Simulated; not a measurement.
# CoF4, a composed functional: a self-consistent calculation at fixed positions

Program: an electronic-structure code (development build), plane waves with its own PAW datasets. The cell is a known structure type with other elements put in, at an estimated volume. It was generated, and needn't be a real material.

## Input

Lengths are in Å, energies in eV and positions fractional. Keys for the starting density, mixing and convergence are left out.

```yaml
crystal:
  lattice:
    - [0.0, 3.775021, 0.0]
    - [3.775021, 0.0, 0.0]
    - [1.88751, 1.88751, -3.695792]
  atoms:
    - { symbol: Co, position: [0.0, 0.0, 0.0], spin: 3.0 }
    - { symbol: F, position: [0.237, 0.237, 0.526], spin: 0.0 }
    - { symbol: F, position: [0.763, 0.763, 0.474], spin: 0.0 }
    - { symbol: F, position: [0.5, 0.0, 0.0], spin: 0.0 }
    - { symbol: F, position: [0.0, 0.5, 0.0], spin: 0.0 }
kpoints:
  mp_grid: { grid: [5, 5, 5], shift: [0, 0, 0] }
magnetization:
  spin_polarized: true
scf:
  occupations: { method: fermi_dirac }
hamiltonian:
  pseudopotentials: { kind: paw }
  xc:
    exchange: pbe
    correlation: pbe
    exx: { coeff: 0.374, omega: 0.189 }
basis:
  ecutwfc: 420
```

## Result

- Free energy: -8352.0852 eV per cell, -1670.4170 eV per atom (its zero depends on the PAW datasets)
- Energy extrapolated to zero smearing: -8352.0841 eV per cell
- Valence electrons: 45
- k-points at the start of the run: 18
- Spin: collinear
- Total spin moment of the cell: about 3.0 μB

Electrons near each atom are the smooth valence density's integral over a sphere (radii in Å: Co 1.39, F 0.96). The spheres may overlap, only waves up to 11 Å⁻¹ are summed, and the values aren't ionic charges. The spin moments are the program's own, from other spheres that don't overlap.

| Atom | Electrons | Spin moment, μB |
|---|---|---|
| Co 1 | 17.82 | 2.72 |
| F 2 | 6.67 | -0.02 |
| F 3 | 6.67 | -0.02 |
| F 4 | 6.78 | 0.06 |
| F 5 | 6.78 | 0.06 |

Long-wave Fourier components of the smooth valence density, as its integral over the cell times exp(-iG·r), in electrons:

| h k l | d, Å | Re | Im |
|---|---|---|---|
| 0 0 1 | 3.696 | 13.4 | 0.00 |
| 0 1 1 | 3.362 | 13.6 | 0.00 |
| 1 0 0 | 3.362 | 13.6 | 0.00 |
| 1 0 1 | 3.362 | 13.6 | 0.00 |
| 0 1 0 | 3.362 | 13.6 | 0.00 |
| 1 1 1 | 2.669 | 11.2 | 0.00 |
| 1 -1 0 | 2.669 | 11.2 | 0.00 |
| 1 1 0 | 2.164 | -7.15 | 0.00 |
| 1 1 2 | 2.164 | -7.15 | 0.00 |
| 1 -1 -1 | 2.164 | -7.15 | 0.00 |
| 1 -1 1 | 2.164 | -7.15 | 0.00 |
| 0 1 2 | 2.063 | 7.56 | 0.00 |
| 1 0 -1 | 2.063 | 7.56 | 0.00 |
| 0 1 -1 | 2.063 | 7.56 | 0.00 |

This state isn't known to be the ground state.
